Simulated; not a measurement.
# O, a composed functional: a self-consistent calculation at fixed positions

Program: an electronic-structure code (development build), plane waves with its own PAW datasets. The system is an isolated atom, molecule or cluster in a periodic box.

## Input

Lengths are in Å, energies in eV and positions fractional. Keys for the starting density, mixing and convergence are left out.

```yaml
crystal:
  lattice:
    - [7.814705, 0.0, 0.0]
    - [0.0, 8.020935, 0.0]
    - [0.0, 0.0, 8.139375]
  atoms:
    - { symbol: O, position: [0.5, 0.5, 0.5], spin: 2.0 }
kpoints:
  mp_grid: { grid: [1, 1, 1], shift: [0.0, 0.0, 0.0] }
magnetization:
  spin_polarized: true
scf:
  occupations: { method: fermi_dirac, width: 0.0196 }
hamiltonian:
  pseudopotentials: { kind: paw }
  xc: { exchange: r2scan, correlation: pbesol }
basis:
  ecutwfc: 500
```

## Result

- Free energy: -564.3045 eV per cell, -564.3045 eV per atom (its zero depends on the PAW datasets)
- Energy extrapolated to zero smearing: -564.3045 eV per cell
- Valence electrons: 6
- k-points at the start of the run: 1 (the crystal's symmetry wasn't imposed)
- Spin: collinear
- Total spin moment of the cell: about 2.0 μB

Electrons near each atom are the smooth valence density's integral over a sphere (radii in Å: O 0.95). The spheres may overlap, only waves up to 11 Å⁻¹ are summed, and the values aren't ionic charges. The spin moments are the program's own, from other spheres that don't overlap.

| Atom | Electrons | Spin moment, μB |
|---|---|---|
| O 1 | 5.05 | 2.00 |

Long-wave Fourier components of the smooth valence density, as its integral over the cell times exp(-iG·r), in electrons:

| h k l | d, Å | Re | Im |
|---|---|---|---|
| 0 0 1 | 8.139 | -5.70 | 0.00 |
| 0 1 0 | 8.021 | -5.69 | 0.00 |
| 1 0 0 | 7.815 | -5.67 | 0.00 |
| 0 1 1 | 5.713 | 5.46 | 0.00 |
| 0 1 -1 | 5.713 | 5.36 | 0.00 |
| 1 0 1 | 5.637 | 5.44 | 0.00 |
| 1 0 -1 | 5.637 | 5.36 | 0.00 |
| 1 1 0 | 5.597 | 5.33 | 0.00 |
| 1 -1 0 | 5.597 | 5.44 | 0.00 |
| 1 1 1 | 4.612 | -5.17 | 0.00 |
| 1 1 -1 | 4.612 | -5.00 | 0.00 |
| 1 -1 1 | 4.612 | -5.18 | 0.00 |
| 1 -1 -1 | 4.612 | -5.18 | 0.00 |
| 0 0 2 | 4.070 | 4.93 | 0.00 |

This state isn't known to be the ground state.
